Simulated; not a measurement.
# Se4Sr4Na4, a composed functional: a self-consistent calculation at fixed positions

Program: an electronic-structure code (development build), plane waves with its own PAW datasets. The cell is a known structure type with other elements put in, at an estimated volume. It was generated, and needn't be a real material.

## Input

Lengths are in Å, energies in eV and positions fractional. Keys for the starting density, mixing and convergence are left out.

```yaml
crystal:
  lattice:
    - [8.041859, 0.0, 0.0]
    - [0.0, 4.845312, 0.0]
    - [0.0, 0.0, 8.744024]
  atoms:
    - { symbol: Se, position: [0.2886, 0.25, 0.8934] }
    - { symbol: Se, position: [0.2114, 0.75, 0.3934] }
    - { symbol: Se, position: [0.7886, 0.25, 0.6066] }
    - { symbol: Se, position: [0.7114, 0.75, 0.1066] }
    - { symbol: Sr, position: [0.0133, 0.25, 0.1847] }
    - { symbol: Sr, position: [0.4867, 0.75, 0.6847] }
    - { symbol: Sr, position: [0.5133, 0.25, 0.3153] }
    - { symbol: Sr, position: [0.9867, 0.75, 0.8153] }
    - { symbol: Na, position: [0.147, 0.25, 0.5751] }
    - { symbol: Na, position: [0.353, 0.75, 0.0751] }
    - { symbol: Na, position: [0.647, 0.25, 0.9249] }
    - { symbol: Na, position: [0.853, 0.75, 0.4249] }
kpoints:
  mp_grid: { grid: [3, 4, 2], shift: [0.0, 0.5, 0.5] }
magnetization:
  spin_polarized: false
scf:
  occupations: { method: fermi_dirac, width: 0.0115 }
  lower_state_search: "off"
hamiltonian:
  pseudopotentials: { kind: paw }
  xc:
    exchange: { pbe: { weight: 1.0, kappa: 0.562, mu: 0.233 } }
    correlation: { pbe: { weight: 1.0, beta: 0.0423 } }
basis:
  ecutwfc: 420
```

## Result

- Free energy: -42097.0928 eV per cell, -3508.0911 eV per atom (its zero depends on the PAW datasets)
- Energy extrapolated to zero smearing: -42097.0911 eV per cell
- Valence electrons: 140
- k-points at the start of the run: 4
- Spin: not polarised

Electrons near each atom are the smooth valence density's integral over a sphere (radii in Å: Se 1.40, Sr 1.40, Na 1.40). The spheres may overlap, only waves up to 11 Å⁻¹ are summed, and the values aren't ionic charges.

| Atom | Electrons |
|---|---|
| Se 1 | 14.98 |
| Se 2 | 14.98 |
| Se 3 | 14.98 |
| Se 4 | 14.98 |
| Sr 5 | 8.01 |
| Sr 6 | 8.01 |
| Sr 7 | 8.01 |
| Sr 8 | 8.01 |
| Na 9 | 8.35 |
| Na 10 | 8.35 |
| Na 11 | 8.35 |
| Na 12 | 8.35 |

Long-wave Fourier components of the smooth valence density, as its integral over the cell times exp(-iG·r), in electrons:

| h k l | d, Å | Re | Im |
|---|---|---|---|
| 1 0 1 | 5.919 | -15.8 | 0.00 |
| 1 0 -1 | 5.919 | -15.8 | 0.00 |
| 0 0 2 | 4.372 | 12.2 | 0.00 |
| 0 1 1 | 4.238 | 22.9 | 0.00 |
| 0 1 -1 | 4.238 | -22.9 | 0.00 |
| 2 0 0 | 4.021 | -29.4 | 0.00 |
| 1 0 2 | 3.841 | 27.2 | 0.00 |
| 1 0 -2 | 3.841 | -27.2 | 0.00 |
| 1 1 1 | 3.749 | -18.0 | 0.00 |
| 1 1 -1 | 3.749 | -18.0 | 0.00 |
| 1 -1 1 | 3.749 | 18.0 | 0.00 |
| 1 -1 -1 | 3.749 | 18.0 | 0.00 |
| 2 0 1 | 3.653 | -5.30 | 0.00 |
| 2 0 -1 | 3.653 | 5.30 | 0.00 |

This state isn't known to be the ground state.
